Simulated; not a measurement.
# OH2, a composed functional: a self-consistent calculation at fixed positions

Program: an electronic-structure code (development build), plane waves with its own PAW datasets. The system is an isolated atom, molecule or cluster in a periodic box.

## Input

Lengths are in Å, energies in eV and positions fractional. Keys for the starting density, mixing and convergence are left out.

```yaml
crystal:
  lattice:
    - [8.911817, 0.0, 0.0]
    - [0.0, 9.829972, 0.0]
    - [0.0, 0.0, 8.983386]
  atoms:
    - { symbol: O, position: [0.526600931, 0.52872634, 0.469627555] }
    - { symbol: H, position: [0.523522052, 0.429181858, 0.493413545] }
    - { symbol: H, position: [0.473399069, 0.570818142, 0.530372445] }
kpoints:
  mp_grid: { grid: [1, 1, 1], shift: [0, 0, 0] }
magnetization:
  spin_polarized: false
scf:
  occupations: { method: cold, width: 0.0672 }
hamiltonian:
  pseudopotentials: { kind: paw }
  xc: { preset: r2scan0, exx: 0.08 }
basis:
  ecutwfc: 500
```

## Result

- Free energy: -599.6532 eV per cell, -199.8844 eV per atom (its zero depends on the PAW datasets)
- Valence electrons: 8
- k-points at the start of the run: 1
- Spin: not polarised

Electrons near each atom are the smooth valence density's integral over a sphere (radii in Å: O 0.95, H 0.66). The spheres may overlap, only waves up to 11 Å⁻¹ are summed, and the values aren't ionic charges.

| Atom | Electrons |
|---|---|
| O 1 | 6.09 |
| H 2 | 0.96 |
| H 3 | 1.48 |

Long-wave Fourier components of the smooth valence density, as its integral over the cell times exp(-iG·r), in electrons:

| h k l | d, Å | Re | Im |
|---|---|---|---|
| 0 1 0 | 9.830 | -7.51 | 1.15 |
| 0 0 1 | 8.983 | -7.52 | -1.12 |
| 1 0 0 | 8.912 | -7.53 | 1.05 |
| 0 1 1 | 6.631 | 7.23 | -0.01 |
| 0 1 -1 | 6.631 | 6.91 | -2.15 |
| 1 1 0 | 6.602 | 6.96 | -2.08 |
| 1 -1 0 | 6.602 | 7.20 | 0.08 |
| 1 0 1 | 6.327 | 7.28 | 0.07 |
| 1 0 -1 | 6.327 | 6.90 | -2.05 |
| 1 1 1 | 5.320 | -6.88 | 0.98 |
| 1 1 -1 | 5.320 | -6.22 | 2.93 |
| 1 -1 1 | 5.320 | -6.81 | -1.12 |
| 1 -1 -1 | 5.320 | -6.76 | 0.98 |
| 0 2 0 | 4.915 | 6.23 | -2.05 |

This state isn't known to be the ground state.
